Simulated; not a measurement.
# YRbS2, r2SCAN: a self-consistent calculation at fixed positions

Program: an electronic-structure code (development build), plane waves with its own PAW datasets. The cell is strained, with displaced atoms. It was generated, and needn't be a real material.

## Input

Lengths are in Å, energies in eV and positions fractional. Keys for the starting density, mixing and convergence are left out.

```yaml
crystal:
  lattice:
    - [3.899246, -0.097621, -0.003847]
    - [-2.034166, 3.417892, 0.038439]
    - [-1.985042, 1.251164, 7.771756]
  atoms:
    - { symbol: "Y", position: [0.44328, 0.44313, 0.498717] }
    - { symbol: Rb, position: [0.010979, 0.001474, 0.011592] }
    - { symbol: S, position: [0.244548, 0.794609, 0.667961] }
    - { symbol: S, position: [0.726398, 0.232792, 0.271244] }
kpoints:
  mp_grid: { grid: [6, 5, 3], shift: [0.5, 0.0, 0.0] }
magnetization:
  spin_polarized: false
scf:
  occupations: { method: fermi_dirac }
  lower_state_search: "off"
hamiltonian:
  pseudopotentials: { kind: paw }
  xc: r2scan
basis:
  ecutwfc: 500
```

## Result

- Free energy: -8957.1525 eV per cell, -2239.2881 eV per atom (its zero depends on the PAW datasets)
- Energy extrapolated to zero smearing: -8957.1525 eV per cell
- Valence electrons: 32
- k-points at the start of the run: 45
- Spin: not polarised

Electrons near each atom are the smooth valence density's integral over a sphere (radii in Å: Y 1.40, Rb 1.40, S 1.32). The spheres may overlap, only waves up to 11 Å⁻¹ are summed, and the values aren't ionic charges.

| Atom | Electrons |
|---|---|
| Y 1 | 8.93 |
| Rb 2 | 7.52 |
| S 3 | 5.55 |
| S 4 | 5.42 |

Long-wave Fourier components of the smooth valence density, as the integral over the cell of the density times exp(-iG·r), in electrons:

| h k l | d, Å | Re | Im |
|---|---|---|---|
| 0 0 1 | 7.756 | -5.18 | -1.37 |
| 0 0 2 | 3.878 | 6.32 | -2.95 |
| 1 -1 -1 | 3.416 | 0.14 | 0.10 |
| 0 1 0 | 3.321 | 0.56 | -2.20 |
| 1 -1 0 | 3.295 | 4.29 | -1.39 |
| 1 0 0 | 3.272 | -1.07 | -2.37 |
| 0 1 1 | 3.251 | 3.81 | 1.05 |
| 1 0 -1 | 3.168 | 4.23 | 2.49 |
| 1 -1 -2 | 2.981 | 14.0 | -0.73 |
| 0 1 -1 | 2.887 | 12.8 | 0.68 |
| 1 0 1 | 2.882 | 13.3 | 2.63 |
| 0 1 2 | 2.755 | 1.20 | -1.71 |
| 1 -1 1 | 2.755 | 0.90 | 0.27 |
| 1 0 -2 | 2.680 | 1.91 | -2.12 |

This state isn't known to be the ground state.
